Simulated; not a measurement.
# Cs2Cl6Re, PBE with spin-orbit coupling: a self-consistent calculation at fixed positions

Program: an electronic-structure code (development build), plane waves with its own PAW datasets. The cell matches entry 1539495 of the Crystallography Open Database, at 1.008 times its volume per atom.

## Input

Lengths are in Å, energies in eV and positions fractional. Keys for the starting density, mixing and convergence are left out.

```yaml
crystal:
  lattice:
    - [0.0, 5.140204, 5.140204]
    - [5.140204, 0.0, 5.140204]
    - [5.140204, 5.140204, 0.0]
  atoms:
    - { symbol: Cs, position: [0.25, 0.25, 0.25] }
    - { symbol: Cs, position: [0.75, 0.75, 0.75] }
    - { symbol: Cl, position: [0.7698, 0.2302, 0.2302] }
    - { symbol: Cl, position: [0.2302, 0.7698, 0.2302] }
    - { symbol: Cl, position: [0.2302, 0.7698, 0.7698] }
    - { symbol: Cl, position: [0.7698, 0.2302, 0.7698] }
    - { symbol: Cl, position: [0.2302, 0.2302, 0.7698] }
    - { symbol: Cl, position: [0.7698, 0.7698, 0.2302] }
    - { symbol: Re, position: [0.0, 0.0, 0.0] }
kpoints:
  mp_grid: { grid: [3, 3, 3], shift: [0.0, 0.0, 0.0] }
magnetization:
  noncollinear: true
  spin_orbit: true
scf:
  occupations: { method: fermi_dirac }
hamiltonian:
  pseudopotentials: { kind: paw_fr }
  xc: pbe
total_charge: 1
basis:
  ecutwfc: 420
```

## Result

- Free energy: -28738.0492 eV per cell, -3193.1166 eV per atom (its zero depends on the PAW datasets)
- Energy extrapolated to zero smearing: -28737.9176 eV per cell
- Valence electrons: 74
- k-points at the start of the run: 4
- Spin: spinor wavefunctions, with every site's spin moment under 0.01 μB

Electrons near each atom are the smooth valence density's integral over a sphere (radii in Å: Cs 1.40, Cl 1.28, Re 1.40). The spheres may overlap, only waves up to 11 Å⁻¹ are summed, and the values aren't ionic charges.

| Atom | Electrons |
|---|---|
| Cs 1 | 6.66 |
| Cs 2 | 6.66 |
| Cl 3 | 6.19 |
| Cl 4 | 6.19 |
| Cl 5 | 6.19 |
| Cl 6 | 6.19 |
| Cl 7 | 6.19 |
| Cl 8 | 6.19 |
| Re 9 | 13.45 |

Long-wave Fourier components of the smooth valence density, as its integral over the cell times exp(-iG·r), in electrons:

| h k l | d, Å | Re | Im |
|---|---|---|---|
| 0 0 1 | 5.935 | 16.8 | 0.00 |
| 0 1 0 | 5.935 | 16.8 | 0.00 |
| 1 0 0 | 5.935 | 16.8 | 0.00 |
| 1 1 1 | 5.935 | 16.8 | 0.00 |
| 0 1 1 | 5.140 | 11.2 | 0.00 |
| 1 0 1 | 5.140 | 11.2 | 0.00 |
| 1 1 0 | 5.140 | 11.2 | 0.00 |
| 1 2 1 | 3.635 | 9.59 | 0.00 |
| 2 1 1 | 3.635 | 9.59 | 0.00 |
| 0 1 -1 | 3.635 | 9.59 | 0.00 |
| 1 0 -1 | 3.635 | 9.59 | 0.00 |
| 1 1 2 | 3.635 | 9.59 | 0.00 |
| 1 -1 0 | 3.635 | 9.59 | 0.00 |
| 0 1 2 | 3.100 | 7.40 | 0.00 |

A later search on this cell and these settings reached a state 19 meV per atom lower, so the state above isn't the ground state.
